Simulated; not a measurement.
# As6B6, a composed functional: a self-consistent calculation at fixed positions

Program: an electronic-structure code (development build), plane waves with its own PAW datasets. The cell is a slab in vacuum. It was generated, and needn't be a real material.

## Input

Lengths are in Å, energies in eV and positions fractional. Keys for the starting density, mixing and convergence are left out.

```yaml
crystal:
  lattice:
    - [3.440966, 0.0, 0.0]
    - [-0.001851, -3.455231, 0.0]
    - [0.0, 0.0, 30.55763477]
  atoms:
    - { symbol: As, position: [0.594733, 0.881616, 0.32030355] }
    - { symbol: As, position: [0.076914, 0.370193, 0.39721998] }
    - { symbol: As, position: [0.641548, 0.927073, 0.4827846] }
    - { symbol: As, position: [0.134835, 0.401738, 0.55786294] }
    - { symbol: As, position: [0.692654, 0.893051, 0.64217196] }
    - { symbol: As, position: [0.136694, 0.34805, 0.72183711] }
    - { symbol: B, position: [0.144711, 0.910706, 0.27816289] }
    - { symbol: B, position: [0.607414, 0.349825, 0.36434944] }
    - { symbol: B, position: [0.130578, 0.892598, 0.44188443] }
    - { symbol: B, position: [0.702283, 0.425212, 0.52139598] }
    - { symbol: B, position: [0.077805, 0.916951, 0.59718186] }
    - { symbol: B, position: [0.584585, 0.49969, 0.68000615] }
kpoints:
  mp_grid: { grid: [5, 5, 1], shift: [0.5, 0.5, 0.0] }
magnetization:
  spin_polarized: false
scf:
  occupations: { method: cold, width: 0.0113 }
  lower_state_search: "off"
hamiltonian:
  pseudopotentials: { kind: paw }
  xc: { exchange: r2scan, correlation: pbe }
efield:
  axis: 3
  dipole_correction: true
  amplitude: -0.066
basis:
  ecutwfc: 500
```

## Result

- Free energy: -30117.5868 eV per cell, -2509.7989 eV per atom (its zero depends on the PAW datasets)
- Energy extrapolated to zero smearing: -30117.5868 eV per cell
- Valence electrons: 108
- k-points at the start of the run: 13
- Spin: not polarised

Electrons near each atom are the smooth valence density's integral over a sphere (radii in Å: As 1.40, B 1.15). The spheres may overlap, only waves up to 11 Å⁻¹ are summed, and the values aren't ionic charges.

| Atom | Electrons |
|---|---|
| As 1 | 14.38 |
| As 2 | 14.54 |
| As 3 | 14.48 |
| As 4 | 14.62 |
| As 5 | 14.57 |
| As 6 | 13.90 |
| B 7 | 2.34 |
| B 8 | 3.02 |
| B 9 | 2.77 |
| B 10 | 3.10 |
| B 11 | 2.91 |
| B 12 | 2.97 |

Long-wave Fourier components of the smooth valence density, as its integral over the cell times exp(-iG·r), in electrons:

| h k l | d, Å | Re | Im |
|---|---|---|---|
| 0 0 1 | 30.558 | -71.0 | 6.13 |
| 0 0 2 | 15.279 | 4.09 | -0.53 |
| 0 0 3 | 10.186 | 22.2 | -6.29 |
| 0 0 4 | 7.639 | -2.82 | 0.46 |
| 0 0 5 | 6.112 | -14.2 | 9.28 |
| 0 0 6 | 5.093 | 6.14 | -6.19 |
| 0 0 7 | 4.365 | 4.77 | -4.04 |
| 0 0 8 | 3.820 | -0.50 | 1.98 |
| 0 1 0 | 3.455 | 3.69 | -3.54 |
| 1 0 0 | 3.441 | 4.59 | 3.54 |
| 0 1 1 | 3.433 | 5.02 | -7.08 |
| 0 1 -1 | 3.433 | -10.8 | 9.93 |
| 1 0 1 | 3.419 | 2.12 | 3.85 |
| 1 0 -1 | 3.419 | -8.21 | -13.7 |

This state isn't known to be the ground state.
